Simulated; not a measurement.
# Ni2Pr2In4, r2SCAN: a self-consistent calculation at fixed positions

Program: an electronic-structure code (development build), plane waves with its own PAW datasets. The cell is a known structure type with other elements put in, then strained and with its atoms displaced. It was generated, and needn't be a real material.

## Input

Lengths are in Å, energies in eV and positions fractional. Keys for the starting density, mixing and convergence are left out.

```yaml
crystal:
  lattice:
    - [4.382701, -0.112096, -0.051931]
    - [2.325786, -5.402303, 0.021321]
    - [0.091412, 0.069405, -7.552547]
  atoms:
    - { symbol: Ni, position: [0.784812, 0.425569, 0.759333] }
    - { symbol: Ni, position: [0.225924, 0.541613, 0.239589] }
    - { symbol: Pr, position: [0.064402, 0.880784, 0.73506] }
    - { symbol: Pr, position: [0.952272, 0.12839, 0.256722] }
    - { symbol: In, position: [0.363461, 0.303558, 0.938105] }
    - { symbol: In, position: [0.628505, 0.70378, 0.449876] }
    - { symbol: In, position: [0.663797, 0.694758, 0.050202] }
    - { symbol: In, position: [0.345771, 0.293442, 0.544835] }
kpoints:
  mp_grid: { grid: [5, 4, 3], shift: [0.0, 0.5, 0.0] }
magnetization:
  spin_polarized: false
scf:
  occupations: { method: fermi_dirac, width: 0.0302 }
  lower_state_search: standard
hamiltonian:
  pseudopotentials: { kind: paw }
  xc: r2scan
basis:
  ecutwfc: 500
```

## Result

- Free energy: -48035.6764 eV per cell, -6004.4596 eV per atom (its zero depends on the PAW datasets)
- Energy extrapolated to zero smearing: -48035.6162 eV per cell
- Valence electrons: 114
- k-points at the start of the run: 30
- Spin: not polarised

Electrons near each atom are the smooth valence density's integral over a sphere (radii in Å: Ni 1.38, Pr 1.40, In 1.40). The spheres may overlap, only waves up to 11 Å⁻¹ are summed, and the values aren't ionic charges.

| Atom | Electrons |
|---|---|
| Ni 1 | 17.64 |
| Ni 2 | 17.61 |
| Pr 3 | 10.39 |
| Pr 4 | 10.39 |
| In 5 | 11.62 |
| In 6 | 11.57 |
| In 7 | 11.58 |
| In 8 | 11.60 |

Long-wave Fourier components of the smooth valence density, as the integral over the cell of the density times exp(-iG·r), in electrons:

| h k l | d, Å | Re | Im |
|---|---|---|---|
| 0 0 1 | 7.550 | 0.19 | 0.41 |
| 0 1 0 | 5.340 | -30.0 | -3.66 |
| 0 1 -1 | 4.399 | -14.9 | -1.52 |
| 0 1 1 | 4.322 | 7.71 | 1.32 |
| 1 1 0 | 4.125 | -1.62 | -0.93 |
| 1 0 0 | 3.980 | -2.63 | -0.97 |
| 0 0 2 | 3.775 | -15.7 | 0.56 |
| 1 1 1 | 3.644 | 13.7 | 3.76 |
| 1 1 -1 | 3.596 | -14.5 | -0.91 |
| 1 0 1 | 3.564 | -15.1 | 2.43 |
| 1 0 -1 | 3.479 | 15.9 | 1.52 |
| 0 1 -2 | 3.111 | 6.48 | 3.94 |
| 0 1 2 | 3.055 | 13.4 | 2.74 |
| 1 2 0 | 2.834 | 17.5 | -2.48 |

This state isn't known to be the ground state. Spin polarisation was switched off, and a magnetic state may lie much lower.
